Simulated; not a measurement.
# Zr7O16, r2SCAN: a self-consistent calculation at fixed positions

Program: an electronic-structure code (development build), plane waves with its own PAW datasets. The cell is a crystal's, with a point defect. It was generated, and needn't be a real material.

## Input

Lengths are in Å, energies in eV and positions fractional. Keys for the starting density, mixing and convergence are left out.

```yaml
crystal:
  lattice:
    - [0.0, 5.11507852, 5.11507852]
    - [5.11507852, 0.0, 5.11507852]
    - [5.11507852, 5.11507852, 0.0]
  atoms:
    - { symbol: Zr, position: [0.0, 0.0, 0.5] }
    - { symbol: Zr, position: [0.0, 0.5, 0.0] }
    - { symbol: Zr, position: [0.0, 0.5, 0.5] }
    - { symbol: Zr, position: [0.5, 0.0, 0.0] }
    - { symbol: Zr, position: [0.5, 0.0, 0.5] }
    - { symbol: Zr, position: [0.5, 0.5, 0.0] }
    - { symbol: Zr, position: [0.5, 0.5, 0.5] }
    - { symbol: O, position: [0.125, 0.125, 0.125], spin: 0.375 }
    - { symbol: O, position: [0.125, 0.125, 0.625], spin: 0.375 }
    - { symbol: O, position: [0.125, 0.625, 0.125], spin: 0.375 }
    - { symbol: O, position: [0.125, 0.625, 0.625] }
    - { symbol: O, position: [0.625, 0.125, 0.125], spin: 0.375 }
    - { symbol: O, position: [0.625, 0.125, 0.625] }
    - { symbol: O, position: [0.625, 0.625, 0.125] }
    - { symbol: O, position: [0.625, 0.625, 0.625] }
    - { symbol: O, position: [0.375, 0.375, 0.375] }
    - { symbol: O, position: [0.375, 0.375, 0.875] }
    - { symbol: O, position: [0.375, 0.875, 0.375] }
    - { symbol: O, position: [0.375, 0.875, 0.875], spin: 0.375 }
    - { symbol: O, position: [0.875, 0.375, 0.375] }
    - { symbol: O, position: [0.875, 0.375, 0.875], spin: 0.375 }
    - { symbol: O, position: [0.875, 0.875, 0.375], spin: 0.375 }
    - { symbol: O, position: [0.875, 0.875, 0.875], spin: 0.375 }
kpoints:
  mp_grid: { grid: [3, 3, 3], shift: [0.0, 0.0, 0.0] }
magnetization:
  spin_polarized: true
scf:
  occupations: { method: fermi_dirac }
hamiltonian:
  pseudopotentials: { kind: paw }
  xc: r2scan
basis:
  ecutwfc: 500
total_charge: -1
```

## Result

- Free energy: -38481.4856 eV per cell, -1673.1081 eV per atom (its zero depends on the PAW datasets)
- Energy extrapolated to zero smearing: -38481.3868 eV per cell
- Valence electrons: 181
- k-points at the start of the run: 4
- Spin: collinear
- Total spin moment of the cell: about 3.0 μB

Electrons near each atom are the smooth valence density's integral over a sphere (radii in Å: Zr 1.40, O 0.95). The spheres may overlap, only waves up to 11 Å⁻¹ are summed, and the values aren't ionic charges. The spin moments are the program's own, from other spheres that don't overlap.

| Atom | Electrons | Spin moment, μB |
|---|---|---|
| Zr 1 | 10.10 | -0.02 |
| Zr 2 | 10.10 | -0.02 |
| Zr 3 | 10.10 | -0.02 |
| Zr 4 | 10.10 | -0.02 |
| Zr 5 | 10.10 | -0.02 |
| Zr 6 | 10.10 | -0.02 |
| Zr 7 | 10.10 | 0.00 |
| O 8 | 5.66 | 0.35 |
| O 9 | 5.66 | 0.35 |
| O 10 | 5.66 | 0.35 |
| O 11 | 5.83 | 0.04 |
| O 12 | 5.66 | 0.35 |
| O 13 | 5.83 | 0.04 |
| O 14 | 5.83 | 0.04 |
| O 15 | 5.83 | 0.04 |
| O 16 | 5.83 | 0.04 |
| O 17 | 5.83 | 0.04 |
| O 18 | 5.83 | 0.04 |
| O 19 | 5.66 | 0.35 |
| O 20 | 5.83 | 0.04 |
| O 21 | 5.66 | 0.35 |
| O 22 | 5.66 | 0.35 |
| O 23 | 5.66 | 0.35 |

Long-wave Fourier components of the smooth valence density, as its integral over the cell times exp(-iG·r), in electrons:

| h k l | d, Å | Re | Im |
|---|---|---|---|
| 0 0 1 | 5.906 | -9.35 | 0.00 |
| 0 1 0 | 5.906 | -9.35 | 0.00 |
| 1 0 0 | 5.906 | -9.35 | 0.00 |
| 1 1 1 | 5.906 | -9.35 | 0.00 |
| 0 1 1 | 5.115 | -8.74 | 0.00 |
| 1 0 1 | 5.115 | -8.74 | 0.00 |
| 1 1 0 | 5.115 | -8.74 | 0.00 |
| 0 1 -1 | 3.617 | -6.93 | 0.00 |
| 1 0 -1 | 3.617 | -6.93 | 0.00 |
| 1 1 2 | 3.617 | -6.93 | 0.00 |
| 1 -1 0 | 3.617 | -6.93 | 0.00 |
| 1 2 1 | 3.617 | -6.93 | 0.00 |
| 2 1 1 | 3.617 | -6.93 | 0.00 |
| 0 1 2 | 3.084 | -5.84 | 0.00 |

This state isn't known to be the ground state.
